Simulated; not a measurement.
# YSe, a composed functional: a self-consistent calculation at fixed positions

Program: an electronic-structure code (development build), plane waves with its own PAW datasets. The cell is a known structure type with other elements put in, then strained and with its atoms displaced. It was generated, and needn't be a real material.

## Input

Lengths are in Å, energies in eV and positions fractional. Keys for the starting density, mixing and convergence are left out.

```yaml
crystal:
  lattice:
    - [-0.015306, 2.873601, 2.886244]
    - [2.844575, -0.01638, 2.887318]
    - [2.858151, 2.888251, -0.029956]
  atoms:
    - { symbol: "Y", position: [0.474603, 0.486601, 0.498984] }
    - { symbol: Se, position: [0.98336, 0.109428, 0.946873] }
kpoints:
  mp_grid: { grid: [5, 5, 5], shift: [0.0, 0.5, 0.5] }
magnetization:
  spin_polarized: false
scf:
  occupations: { method: gaussian, width: 0.1242 }
  lower_state_search: "off"
hamiltonian:
  pseudopotentials: { kind: paw }
  xc: { exchange: { rpw86: 0.45, b88: 0.55 }, correlation: pbe }
basis:
  ecutwfc: 420
```

## Result

- Free energy: -9366.6910 eV per cell, -4683.3455 eV per atom (its zero depends on the PAW datasets)
- Energy extrapolated to zero smearing: -9366.6869 eV per cell
- Valence electrons: 27
- k-points at the start of the run: 63
- Spin: not polarised

Electrons near each atom are the smooth valence density's integral over a sphere (radii in Å: Y 1.40, Se 1.40). The spheres may overlap, only waves up to 11 Å⁻¹ are summed, and the values aren't ionic charges.

| Atom | Electrons |
|---|---|
| Y 1 | 9.04 |
| Se 2 | 15.30 |

Long-wave Fourier components of the smooth valence density, as its integral over the cell times exp(-iG·r), in electrons:

| h k l | d, Å | Re | Im |
|---|---|---|---|
| 0 0 1 | 3.351 | 5.14 | 3.83 |
| 0 1 0 | 3.330 | 3.11 | -7.95 |
| 1 0 0 | 3.329 | 5.80 | 0.28 |
| 1 1 1 | 3.305 | 5.59 | -4.35 |
| 1 1 0 | 2.901 | 13.8 | -4.64 |
| 1 0 1 | 2.889 | 14.6 | 5.35 |
| 0 1 1 | 2.859 | 14.9 | -3.20 |
| 0 1 -1 | 2.058 | 7.18 | -6.62 |
| 1 0 -1 | 2.047 | 10.6 | -1.37 |
| 2 1 1 | 2.036 | 10.5 | 0.01 |
| 1 -1 0 | 2.033 | 8.50 | 5.87 |
| 1 1 2 | 2.031 | 10.7 | 1.41 |
| 1 2 1 | 2.026 | 7.42 | -5.42 |
| 1 1 -1 | 1.756 | 2.03 | -5.78 |

This state isn't known to be the ground state.
